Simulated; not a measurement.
# HS2Tl, r2SCAN: a self-consistent calculation at fixed positions

Program: an electronic-structure code (development build), plane waves with its own PAW datasets. The cell is a known structure type with other elements put in, at an estimated volume, with no exact symmetry. It was generated, and needn't be a real material.

## Input

Lengths are in Å, energies in eV and positions fractional. Keys for the starting density, mixing and convergence are left out.

```yaml
crystal:
  lattice:
    - [1.86371769, 3.19767449, -0.01072746]
    - [-1.7500465, 3.13204612, 0.0026078]
    - [-1.81316078, 1.01326956, 6.89170219]
  atoms:
    - { symbol: H, position: [0.973495, 0.000906, 0.005055] }
    - { symbol: S, position: [0.257024, 0.492791, 0.809296] }
    - { symbol: S, position: [0.747198, 0.528111, 0.203522] }
    - { symbol: Tl, position: [0.482069, 0.003816, 0.505596] }
kpoints:
  mp_grid: { grid: [6, 6, 3], shift: [0.0, 0.5, 0.0] }
magnetization:
  spin_polarized: false
scf:
  occupations: { method: fermi_dirac }
  lower_state_search: "off"
hamiltonian:
  pseudopotentials: { kind: paw }
  xc: r2scan
basis:
  ecutwfc: 500
```

## Result

- Free energy: -13283.0927 eV per cell, -3320.7732 eV per atom (its zero depends on the PAW datasets)
- Energy extrapolated to zero smearing: -13283.0522 eV per cell
- Valence electrons: 26
- k-points at the start of the run: 54
- Spin: not polarised

Electrons near each atom are the smooth valence density's integral over a sphere (radii in Å: H 0.66, S 1.32, Tl 1.40). The spheres may overlap, only waves up to 11 Å⁻¹ are summed, and the values aren't ionic charges.

| Atom | Electrons |
|---|---|
| H 1 | 0.37 |
| S 2 | 4.97 |
| S 3 | 4.98 |
| Tl 4 | 11.13 |

Long-wave Fourier components of the smooth valence density, as its integral over the cell times exp(-iG·r), in electrons:

| h k l | d, Å | Re | Im |
|---|---|---|---|
| 0 0 1 | 6.886 | -6.98 | 0.23 |
| 0 0 2 | 3.443 | 3.32 | -0.18 |
| 1 0 0 | 3.146 | -6.81 | -0.72 |
| 1 1 0 | 3.128 | -7.06 | -0.52 |
| 0 1 1 | 3.057 | -7.64 | 0.52 |
| 1 0 -1 | 3.052 | 2.45 | 1.01 |
| 1 1 1 | 3.023 | 2.50 | 1.05 |
| 0 1 0 | 2.955 | 2.40 | 0.16 |
| 1 0 1 | 2.703 | 10.4 | 0.33 |
| 1 1 -1 | 2.700 | 10.3 | 0.70 |
| 0 1 2 | 2.657 | 9.81 | -1.09 |
| 1 0 -2 | 2.533 | -7.18 | -1.06 |
| 1 1 2 | 2.509 | -6.99 | 0.25 |
| 0 1 -1 | 2.468 | -6.40 | -0.01 |

This state isn't known to be the ground state.
